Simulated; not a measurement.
# SBi, r2SCAN: a self-consistent calculation at fixed positions

Program: an electronic-structure code (development build), plane waves with its own PAW datasets. The system is an isolated atom, molecule or cluster in a periodic box.

## Input

Lengths are in Å, energies in eV and positions fractional. Keys for the starting density, mixing and convergence are left out.

```yaml
crystal:
  lattice:
    - [11.940594, 0.0, 0.0]
    - [0.0, 12.614841, 0.0]
    - [0.0, 0.0, 12.209066]
  atoms:
    - { symbol: S, position: [0.024658, 0.994042, 0.927984] }
    - { symbol: Bi, position: [0.862765, 0.825082, 0.865746] }
kpoints:
  mp_grid: { grid: [1, 1, 1], shift: [0.0, 0.0, 0.0] }
magnetization:
  spin_polarized: false
scf:
  occupations: { method: fermi_dirac }
  lower_state_search: "off"
hamiltonian:
  pseudopotentials: { kind: paw }
  xc: r2scan
basis:
  ecutwfc: 500
```

## Result

- Free energy: -13312.8283 eV per cell, -6656.4142 eV per atom (its zero depends on the PAW datasets)
- Energy extrapolated to zero smearing: -13312.7157 eV per cell
- Valence electrons: 21
- k-points at the start of the run: 1
- Spin: not polarised

Electrons near each atom are the smooth valence density's integral over a sphere (radii in Å: S 1.32, Bi 1.40). The spheres may overlap, only waves up to 11 Å⁻¹ are summed, and the values aren't ionic charges.

| Atom | Electrons |
|---|---|
| S 1 | 4.84 |
| Bi 2 | 12.56 |

Long-wave Fourier components of the smooth valence density, as its integral over the cell times exp(-iG·r), in electrons:

| h k l | d, Å | Re | Im |
|---|---|---|---|
| 0 1 0 | 12.615 | 12.4 | 12.8 |
| 0 0 1 | 12.209 | 14.7 | 13.1 |
| 1 0 0 | 11.941 | 15.0 | 9.72 |
| 0 1 1 | 8.773 | 0.12 | 15.3 |
| 0 1 -1 | 8.773 | 18.2 | 1.13 |
| 1 1 0 | 8.672 | 0.58 | 11.9 |
| 1 -1 0 | 8.672 | 18.6 | -4.22 |
| 1 0 1 | 8.537 | 3.60 | 15.0 |
| 1 0 -1 | 8.537 | 18.0 | -2.95 |
| 1 1 1 | 7.070 | -7.09 | 6.16 |
| 1 1 -1 | 7.070 | 10.2 | 8.72 |
| 1 -1 1 | 7.070 | 15.7 | 8.70 |
| 1 -1 -1 | 7.070 | 10.3 | -14.5 |
| 0 2 0 | 6.307 | -2.19 | 10.6 |

This state isn't known to be the ground state.
